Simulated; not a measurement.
# Li2CuTeS6, PBE +U: a self-consistent calculation at fixed positions

Program: an electronic-structure code (development build), plane waves with its own PAW datasets. The cell is a known structure type with other elements put in, at an estimated volume. It was generated, and needn't be a real material.

## Input

Lengths are in Å, energies in eV and positions fractional. Keys for the starting density, mixing and convergence are left out.

```yaml
crystal:
  lattice:
    - [3.050807, 5.284149, 0.0]
    - [-3.050807, 5.284149, 0.0]
    - [-3.050807, 1.761379, 5.445512]
  atoms:
    - { symbol: Li, position: [0.286, 0.428, 0.858] }
    - { symbol: Li, position: [0.765, 0.47, 0.295] }
    - { symbol: Cu, position: [0.0002, 0.9996, 0.0006] }
    - { symbol: Te, position: [0.4942, 0.0116, 0.4826] }
    - { symbol: S, position: [0.127, 0.162, 0.213] }
    - { symbol: S, position: [0.711, 0.914, 0.213] }
    - { symbol: S, position: [0.375, 0.498, 0.213] }
    - { symbol: S, position: [0.223, 0.16, 0.731] }
    - { symbol: S, position: [0.617, 0.492, 0.731] }
    - { symbol: S, position: [0.891, 0.886, 0.731] }
kpoints:
  mp_grid: { grid: [4, 4, 4], shift: [0.0, 0.0, 0.5] }
magnetization:
  spin_polarized: true
scf:
  occupations: { method: fermi_dirac, width: 0.0125 }
hamiltonian:
  pseudopotentials: { kind: paw }
  xc: pbe
  hubbard:
    projectors: all-electron-ortho-atomic
    sites: [{ species: Cu, l: d, u_eff: 4.38 }]
    double_counting: amf
basis:
  ecutwfc: 420
```

## Result

- Free energy: -19426.2818 eV per cell, -1942.6282 eV per atom (its zero depends on the PAW datasets)
- Energy extrapolated to zero smearing: -19426.2806 eV per cell
- Valence electrons: 77
- k-points at the start of the run: 32 (the crystal's symmetry wasn't imposed)
- Spin: collinear
- Total spin moment of the cell: about 1.2 μB

Electrons near each atom are the smooth valence density's integral over a sphere (radii in Å: Li 1.40, Cu 1.40, Te 1.40, S 1.32). The spheres may overlap, only waves up to 11 Å⁻¹ are summed, and the values aren't ionic charges. The spin moments are the program's own, from other spheres that don't overlap.

| Atom | Electrons | Spin moment, μB |
|---|---|---|
| Li 1 | 3.17 | 0.01 |
| Li 2 | 2.96 | 0.01 |
| Cu 3 | 18.79 | 0.21 |
| Te 4 | 14.48 | 0.01 |
| S 5 | 5.41 | 0.12 |
| S 6 | 5.41 | 0.12 |
| S 7 | 5.41 | 0.12 |
| S 8 | 5.28 | 0.10 |
| S 9 | 5.28 | 0.10 |
| S 10 | 5.28 | 0.10 |

Eigenvalues of the Hubbard occupation matrices (spin up; spin down):

- Cu 3 3d: 0.92 0.92 0.99 0.99 0.99; 0.84 0.84 0.99 0.99 0.99

Long-wave Fourier components of the smooth valence density, as its integral over the cell times exp(-iG·r), in electrons:

| h k l | d, Å | Re | Im |
|---|---|---|---|
| 0 0 1 | 5.446 | 6.66 | -1.65 |
| 0 1 1 | 5.028 | 3.79 | -1.08 |
| 1 0 0 | 5.028 | 3.79 | -1.08 |
| 1 1 0 | 5.028 | 3.79 | 1.08 |
| 0 1 0 | 4.437 | 26.8 | -4.66 |
| 1 0 -1 | 4.437 | 26.8 | -4.66 |
| 1 1 1 | 4.437 | 26.8 | 4.66 |
| 1 1 -1 | 3.231 | 25.0 | 0.04 |
| 0 1 2 | 3.231 | 25.0 | -0.04 |
| 1 0 1 | 3.231 | 25.0 | -0.04 |
| 1 -1 -1 | 3.051 | 20.2 | -0.32 |
| 1 2 1 | 3.051 | 20.2 | -0.32 |
| 2 1 0 | 3.051 | 20.2 | 0.32 |
| 0 1 -1 | 2.779 | 5.02 | 0.89 |

This state isn't known to be the ground state.
